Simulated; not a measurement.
# Sr4Mn4O12Cd2Co6N2, PBE: a self-consistent calculation at fixed positions

Program: an electronic-structure code (development build), plane waves with its own PAW datasets. The cell is a stack of two films. It was generated, and needn't be a real material.

## Input

Lengths are in Å, energies in eV and positions fractional. Keys for the starting density, mixing and convergence are left out.

```yaml
crystal:
  lattice:
    - [3.832763, -0.048529, -0.049471]
    - [0.048529, -3.9123, 0.043209]
    - [-0.304114, -0.265621, 23.78272]
  atoms:
    - { symbol: Sr, position: [0.492457, 0.521486, 0.041295] }
    - { symbol: Sr, position: [0.502873, 0.520954, 0.199807] }
    - { symbol: Sr, position: [0.488323, 0.524552, 0.361831] }
    - { symbol: Sr, position: [0.497729, 0.516961, 0.522299] }
    - { symbol: Mn, position: [0.9973, 0.023236, 0.119725] }
    - { symbol: Mn, position: [0.993355, 0.019714, 0.280606] }
    - { symbol: Mn, position: [0.990885, 0.020954, 0.441368] }
    - { symbol: Mn, position: [0.997718, 0.017933, 0.601385] }
    - { symbol: O, position: [0.502517, 0.030835, 0.121163] }
    - { symbol: O, position: [0.498386, 0.010518, 0.282327] }
    - { symbol: O, position: [0.496674, 0.020762, 0.442243] }
    - { symbol: O, position: [0.497009, 0.026168, 0.601819] }
    - { symbol: O, position: [0.989252, 0.018507, 0.039367] }
    - { symbol: O, position: [0.998336, 0.015212, 0.202175] }
    - { symbol: O, position: [0.005419, 0.022188, 0.36105] }
    - { symbol: O, position: [0.996172, 0.018137, 0.521308] }
    - { symbol: O, position: [0.998968, 0.513148, 0.119123] }
    - { symbol: O, position: [0.992928, 0.5111, 0.283141] }
    - { symbol: O, position: [0.982382, 0.519209, 0.442041] }
    - { symbol: O, position: [0.998577, 0.523742, 0.601409] }
    - { symbol: Cd, position: [0.741905, 0.289027, 0.694135] }
    - { symbol: Cd, position: [0.744029, 0.286415, 0.860734] }
    - { symbol: Co, position: [0.740011, 0.802554, 0.776805] }
    - { symbol: Co, position: [0.735978, 0.786648, 0.941995] }
    - { symbol: Co, position: [0.243766, 0.799548, 0.695593] }
    - { symbol: Co, position: [0.238943, 0.793783, 0.85883] }
    - { symbol: Co, position: [0.230296, 0.288111, 0.776633] }
    - { symbol: Co, position: [0.230612, 0.296323, 0.942352] }
    - { symbol: "N", position: [0.233996, 0.794999, 0.775955] }
    - { symbol: "N", position: [0.243016, 0.790469, 0.942116] }
kpoints:
  mp_grid: { grid: [5, 5, 1], shift: [0.0, 0.5, 0.5] }
magnetization:
  spin_polarized: false
scf:
  occupations: { method: fermi_dirac }
  lower_state_search: "off"
hamiltonian:
  pseudopotentials: { kind: paw }
  xc: pbe
basis:
  ecutwfc: 420
```

## Result

- Free energy: -84621.7488 eV per cell, -2820.7250 eV per atom (its zero depends on the PAW datasets)
- Energy extrapolated to zero smearing: -84621.1194 eV per cell
- Valence electrons: 324
- k-points at the start of the run: 13
- Spin: not polarised

Electrons near each atom are the smooth valence density's integral over a sphere (radii in Å: Sr 1.40, Mn 1.40, O 0.95, Cd 1.40, Co 1.39, N 1.02). The spheres may overlap, only waves up to 11 Å⁻¹ are summed, and the values aren't ionic charges.

| Atom | Electrons |
|---|---|
| Sr 1 | 8.15 |
| Sr 2 | 8.05 |
| Sr 3 | 8.08 |
| Sr 4 | 8.07 |
| Mn 5 | 15.58 |
| Mn 6 | 15.71 |
| Mn 7 | 15.65 |
| Mn 8 | 15.47 |
| O 9 | 5.68 |
| O 10 | 5.67 |
| O 11 | 5.67 |
| O 12 | 5.63 |
| O 13 | 5.57 |
| O 14 | 5.68 |
| O 15 | 5.67 |
| O 16 | 5.68 |
| O 17 | 5.66 |
| O 18 | 5.66 |
| O 19 | 5.66 |
| O 20 | 5.61 |
| Cd 21 | 18.88 |
| Cd 22 | 18.97 |
| Co 23 | 17.11 |
| Co 24 | 17.00 |
| Co 25 | 16.71 |
| Co 26 | 16.94 |
| Co 27 | 16.99 |
| Co 28 | 16.88 |
| N 29 | 5.03 |
| N 30 | 4.94 |

Long-wave Fourier components of the smooth valence density, as its integral over the cell times exp(-iG·r), in electrons:

| h k l | d, Å | Re | Im |
|---|---|---|---|
| 0 0 1 | 23.772 | 15.5 | 47.6 |
| 0 0 2 | 11.886 | -24.3 | 21.0 |
| 0 0 3 | 7.924 | -8.11 | -0.69 |
| 0 0 4 | 5.943 | -7.42 | 13.5 |
| 0 0 5 | 4.755 | -22.3 | 4.98 |
| 0 0 6 | 3.962 | -30.6 | 36.0 |
| 0 1 0 | 3.911 | 45.7 | -1.90 |
| 0 1 1 | 3.873 | -17.3 | -6.55 |
| 0 1 -1 | 3.845 | -8.87 | 16.7 |
| 1 0 0 | 3.831 | 44.8 | -2.68 |
| 1 0 -1 | 3.798 | -15.9 | 9.05 |
| 1 0 1 | 3.767 | -8.88 | -17.5 |
| 0 1 2 | 3.740 | -6.88 | -8.54 |
| 0 1 -2 | 3.690 | 3.53 | 9.34 |

This state isn't known to be the ground state.
